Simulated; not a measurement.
# Br6Si2LiTb, PBE: a self-consistent calculation at fixed positions

Program: an electronic-structure code (development build), plane waves with its own PAW datasets. The cell is a known structure type with other elements put in, at an estimated volume. It was generated, and needn't be a real material.

## Input

Lengths are in Å, energies in eV and positions fractional. Keys for the starting density, mixing and convergence are left out.

```yaml
crystal:
  lattice:
    - [0.0, 5.10356623, 5.10356623]
    - [5.10356623, 0.0, 5.10356623]
    - [5.10356623, 5.10356623, 0.0]
  atoms:
    - { symbol: Br, position: [0.75, 0.25, 0.25] }
    - { symbol: Br, position: [0.25, 0.75, 0.25] }
    - { symbol: Br, position: [0.25, 0.75, 0.75] }
    - { symbol: Br, position: [0.75, 0.25, 0.75] }
    - { symbol: Br, position: [0.25, 0.25, 0.75] }
    - { symbol: Br, position: [0.75, 0.75, 0.25] }
    - { symbol: Si, position: [0.25, 0.25, 0.25] }
    - { symbol: Si, position: [0.75, 0.75, 0.75] }
    - { symbol: Li, position: [0.5, 0.5, 0.5] }
    - { symbol: Tb, position: [0.0, 0.0, 0.0] }
  symmetry: { detect: false, time_reversal: true }
kpoints:
  mp_grid: { grid: [3, 3, 3], shift: [0.0, 0.0, 0.0] }
magnetization:
  spin_polarized: true
scf:
  occupations: { method: fermi_dirac, width: 0.0278 }
  lower_state_search: "off"
hamiltonian:
  pseudopotentials: { kind: paw }
  xc: pbe
basis:
  ecutwfc: 420
```

## Result

- Free energy: -28122.6649 eV per cell, -2812.2665 eV per atom (its zero depends on the PAW datasets)
- Energy extrapolated to zero smearing: -28122.6527 eV per cell
- Valence electrons: 72
- k-points at the start of the run: 14
- Spin: collinear
- Total spin moment of the cell: about -4.0 μB

Electrons near each atom are the smooth valence density's integral over a sphere (radii in Å: Br 1.40, Si 1.40, Li 1.40, Tb 1.40). The spheres may overlap, only waves up to 11 Å⁻¹ are summed, and the values aren't ionic charges. The spin moments are the program's own, from other spheres that don't overlap.

| Atom | Electrons | Spin moment, μB |
|---|---|---|
| Br 1 | 6.16 | -0.02 |
| Br 2 | 6.16 | -0.02 |
| Br 3 | 6.16 | -0.02 |
| Br 4 | 6.16 | -0.02 |
| Br 5 | 6.16 | -0.02 |
| Br 6 | 6.16 | -0.02 |
| Si 7 | 2.41 | 0.78 |
| Si 8 | 2.41 | 0.78 |
| Li 9 | 2.88 | 0.00 |
| Tb 10 | 17.16 | -5.87 |

Long-wave Fourier components of the smooth valence density, as its integral over the cell times exp(-iG·r), in electrons:

| h k l | d, Å | Re | Im |
|---|---|---|---|
| 0 0 1 | 5.893 | 13.7 | 0.00 |
| 0 1 0 | 5.893 | 13.7 | 0.00 |
| 1 0 0 | 5.893 | 13.7 | 0.00 |
| 1 1 1 | 5.893 | 13.7 | 0.00 |
| 0 1 1 | 5.104 | 23.4 | 0.00 |
| 1 0 1 | 5.104 | 23.4 | 0.00 |
| 1 1 0 | 5.104 | 23.4 | 0.00 |
| 0 1 -1 | 3.609 | 10.2 | 0.00 |
| 1 0 -1 | 3.609 | 10.2 | 0.00 |
| 1 1 2 | 3.609 | 10.2 | 0.00 |
| 1 2 1 | 3.609 | 10.2 | 0.00 |
| 1 -1 0 | 3.609 | 10.2 | 0.00 |
| 2 1 1 | 3.609 | 10.2 | 0.00 |
| 0 1 2 | 3.078 | 9.89 | 0.00 |

This state isn't known to be the ground state. An open f shell has many self-consistent states, and a run often ends in a higher one.
